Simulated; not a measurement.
# P3AsHf2, r2SCANh: a self-consistent calculation at fixed positions

Program: an electronic-structure code (development build), plane waves with its own PAW datasets. The cell is a known structure type with other elements put in, then strained and with its atoms displaced. It was generated, and needn't be a real material.

## Input

Lengths are in Å, energies in eV and positions fractional. Keys for the starting density, mixing and convergence are left out.

```yaml
crystal:
  lattice:
    - [3.757073, -0.077426, -0.017331]
    - [-0.077426, 3.581047, 0.036774]
    - [-0.037982, 0.080594, 8.051014]
  atoms:
    - { symbol: P, position: [0.526312, 0.428148, 0.003616] }
    - { symbol: As, position: [0.950759, 0.057214, 0.993773] }
    - { symbol: Hf, position: [0.952527, 0.507721, 0.770102] }
    - { symbol: Hf, position: [0.541617, 0.966653, 0.311475] }
    - { symbol: P, position: [0.037543, 0.563246, 0.394719] }
    - { symbol: P, position: [0.533567, 0.999806, 0.616367] }
kpoints:
  mp_grid: { grid: [3, 3, 1], shift: [0, 0, 0] }
magnetization:
  spin_polarized: false
scf:
  occupations: { method: cold, width: 0.0187 }
hamiltonian:
  pseudopotentials: { kind: paw }
  xc: r2scanh
basis:
  ecutwfc: 500
```

## Result

The hybrid ran on the mesh above. Its free energy and density were then corrected to a 5×5×3 mesh, by adding the change that an r2SCAN run showed between the two meshes.

- Free energy: -38606.7466 eV per cell, -6434.4578 eV per atom (its zero depends on the PAW datasets)
- Valence electrons: 82
- k-points at the start of the run: 5
- Spin: not polarised

Electrons near each atom are the smooth valence density's integral over a sphere (radii in Å: P 1.39, As 1.40, Hf 1.40). The spheres may overlap, only waves up to 11 Å⁻¹ are summed, and the values aren't ionic charges.

| Atom | Electrons |
|---|---|
| P 1 | 4.97 |
| As 2 | 14.69 |
| Hf 3 | 24.15 |
| Hf 4 | 24.04 |
| P 5 | 4.73 |
| P 6 | 4.64 |

Long-wave Fourier components of the smooth valence density, as its integral over the cell times exp(-iG·r), in electrons:

| h k l | d, Å | Re | Im |
|---|---|---|---|
| 0 0 1 | 8.050 | 5.51 | 2.32 |
| 0 0 2 | 4.025 | -18.7 | 20.0 |
| 1 0 0 | 3.754 | 8.16 | 14.8 |
| 0 1 0 | 3.578 | 8.01 | 0.97 |
| 1 0 -1 | 3.414 | 19.0 | -29.4 |
| 1 0 1 | 3.391 | 15.3 | 34.6 |
| 0 1 1 | 3.294 | 2.22 | -38.4 |
| 0 1 -1 | 3.246 | -4.42 | 24.8 |
| 1 0 -2 | 2.757 | 7.64 | -1.14 |
| 1 0 2 | 2.734 | 0.17 | -8.12 |
| 0 1 2 | 2.701 | 8.81 | -1.85 |
| 0 0 3 | 2.683 | 20.6 | -7.65 |
| 0 1 -2 | 2.648 | 14.4 | -11.9 |
| 1 -1 0 | 2.646 | -23.2 | 6.80 |

This state isn't known to be the ground state.
